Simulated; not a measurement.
# PdHgCl6Rb2, a composed functional: a self-consistent calculation at fixed positions

Program: an electronic-structure code (development build), plane waves with its own PAW datasets. The cell is a known structure type with other elements put in, then strained and with its atoms displaced. It was generated, and needn't be a real material.

## Input

Lengths are in Å, energies in eV and positions fractional. Keys for the starting density, mixing and convergence are left out.

```yaml
crystal:
  lattice:
    - [0.009185, 7.424943, 0.163466]
    - [7.428449, 0.009185, 0.069311]
    - [3.668111, 3.597478, -5.40456]
  atoms:
    - { symbol: Pd, position: [0.99221, 0.014462, 0.998209] }
    - { symbol: Hg, position: [0.49883, 0.485513, 0.009609] }
    - { symbol: Cl, position: [0.288382, 0.269361, 0.424128] }
    - { symbol: Cl, position: [0.718803, 0.706725, 0.578751] }
    - { symbol: Rb, position: [0.750675, 0.238729, 0.488842] }
    - { symbol: Rb, position: [0.253149, 0.782929, 0.477609] }
    - { symbol: Cl, position: [0.224407, 0.228044, 0.993071] }
    - { symbol: Cl, position: [0.224073, 0.795194, 0.980949] }
    - { symbol: Cl, position: [0.780423, 0.794517, 0.99638] }
    - { symbol: Cl, position: [0.786753, 0.225621, 0.989704] }
kpoints:
  mp_grid: { grid: [2, 2, 2], shift: [0, 0, 0] }
magnetization:
  spin_polarized: false
scf:
  occupations: { method: fermi_dirac, width: 0.0172 }
hamiltonian:
  pseudopotentials: { kind: paw }
  xc: { preset: r2scan0, exx: 0.248 }
basis:
  ecutwfc: 500
```

## Result

The hybrid ran on the mesh above. Its free energy and density were then corrected to a 3×3×3 mesh, by adding the change that an r2SCAN run showed between the two meshes.

- Free energy: -33879.0159 eV per cell, -3387.9016 eV per atom (its zero depends on the PAW datasets)
- Valence electrons: 98
- k-points at the start of the run: 8
- Spin: not polarised

Electrons near each atom are the smooth valence density's integral over a sphere (radii in Å: Pd 1.40, Hg 1.40, Cl 1.28, Rb 1.40). The spheres may overlap, only waves up to 11 Å⁻¹ are summed, and the values aren't ionic charges.

| Atom | Electrons |
|---|---|
| Pd 1 | 17.47 |
| Hg 2 | 18.55 |
| Cl 3 | 6.26 |
| Cl 4 | 6.22 |
| Rb 5 | 7.42 |
| Rb 6 | 7.43 |
| Cl 7 | 6.27 |
| Cl 8 | 6.24 |
| Cl 9 | 6.27 |
| Cl 10 | 6.35 |

Long-wave Fourier components of the smooth valence density, as its integral over the cell times exp(-iG·r), in electrons:

| h k l | d, Å | Re | Im |
|---|---|---|---|
| 1 0 0 | 6.285 | 0.22 | 0.58 |
| 0 1 0 | 6.215 | 3.23 | -3.65 |
| 0 1 1 | 6.109 | -1.53 | -2.11 |
| 1 0 1 | 6.036 | -0.16 | 2.09 |
| 0 0 1 | 5.516 | 32.0 | -0.72 |
| 1 1 1 | 5.254 | 31.0 | 0.80 |
| 1 -1 0 | 5.244 | 30.9 | -0.80 |
| 1 1 0 | 3.891 | 31.0 | -0.60 |
| 1 -1 -1 | 3.835 | 31.2 | 2.33 |
| 1 -1 1 | 3.767 | 30.6 | 2.27 |
| 1 1 2 | 3.724 | 31.1 | 1.44 |
| 0 2 1 | 3.714 | 29.9 | 1.65 |
| 2 0 1 | 3.710 | 30.2 | 0.94 |
| 1 0 -1 | 3.354 | 7.40 | -0.83 |

This state isn't known to be the ground state.
